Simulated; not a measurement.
# RuAu, a composed functional: a self-consistent calculation at fixed positions

Program: an electronic-structure code (development build), plane waves with its own PAW datasets. The cell is a known structure type with other elements put in, at an estimated volume. It was generated, and needn't be a real material.

## Input

Lengths are in Å, energies in eV and positions fractional. Keys for the starting density, mixing and convergence are left out.

```yaml
crystal:
  lattice:
    - [1.638959, 2.83875853, 0.0]
    - [-1.638959, 2.83875853, 0.0]
    - [0.0, 0.0, 3.19718489]
  atoms:
    - { symbol: Ru, position: [0.0, 0.0, 0.0] }
    - { symbol: Au, position: [0.66667, 0.66666, 0.5] }
kpoints:
  mp_grid: { grid: [6, 6, 6], shift: [0.0, 0.0, 0.5] }
magnetization:
  spin_polarized: false
scf:
  occupations: { method: gaussian, width: 0.023 }
  lower_state_search: "off"
hamiltonian:
  pseudopotentials: { kind: paw }
  xc: { exchange: pbe, correlation: pbe }
basis:
  ecutwfc: 420
```

## Result

- Free energy: -19025.0637 eV per cell, -9512.5319 eV per atom (its zero depends on the PAW datasets)
- Energy extrapolated to zero smearing: -19025.0634 eV per cell
- Valence electrons: 35
- k-points at the start of the run: 21
- Spin: not polarised

Electrons near each atom are the smooth valence density's integral over a sphere (radii in Å: Ru 1.40, Au 1.40). The spheres may overlap, only waves up to 11 Å⁻¹ are summed, and the values aren't ionic charges.

| Atom | Electrons |
|---|---|
| Ru 1 | 15.58 |
| Au 2 | 18.46 |

Long-wave Fourier components of the smooth valence density, as its integral over the cell times exp(-iG·r), in electrons:

| h k l | d, Å | Re | Im |
|---|---|---|---|
| 0 0 1 | 3.197 | -2.09 | 0.00 |
| 0 1 0 | 2.839 | 3.63 | 9.59 |
| 1 0 0 | 2.839 | 3.63 | 9.59 |
| 1 1 0 | 2.839 | 3.63 | -9.59 |
| 0 1 1 | 2.123 | 10.2 | -6.68 |
| 0 1 -1 | 2.123 | 10.2 | -6.68 |
| 1 0 1 | 2.123 | 10.2 | -6.68 |
| 1 0 -1 | 2.123 | 10.2 | -6.68 |
| 1 1 1 | 2.123 | 10.2 | 6.68 |
| 1 1 -1 | 2.123 | 10.2 | 6.68 |
| 1 -1 0 | 1.639 | 8.67 | 0.00 |
| 1 2 0 | 1.639 | 8.67 | 0.00 |
| 2 1 0 | 1.639 | 8.67 | 0.00 |
| 0 0 2 | 1.599 | 8.15 | 0.00 |

This state isn't known to be the ground state.
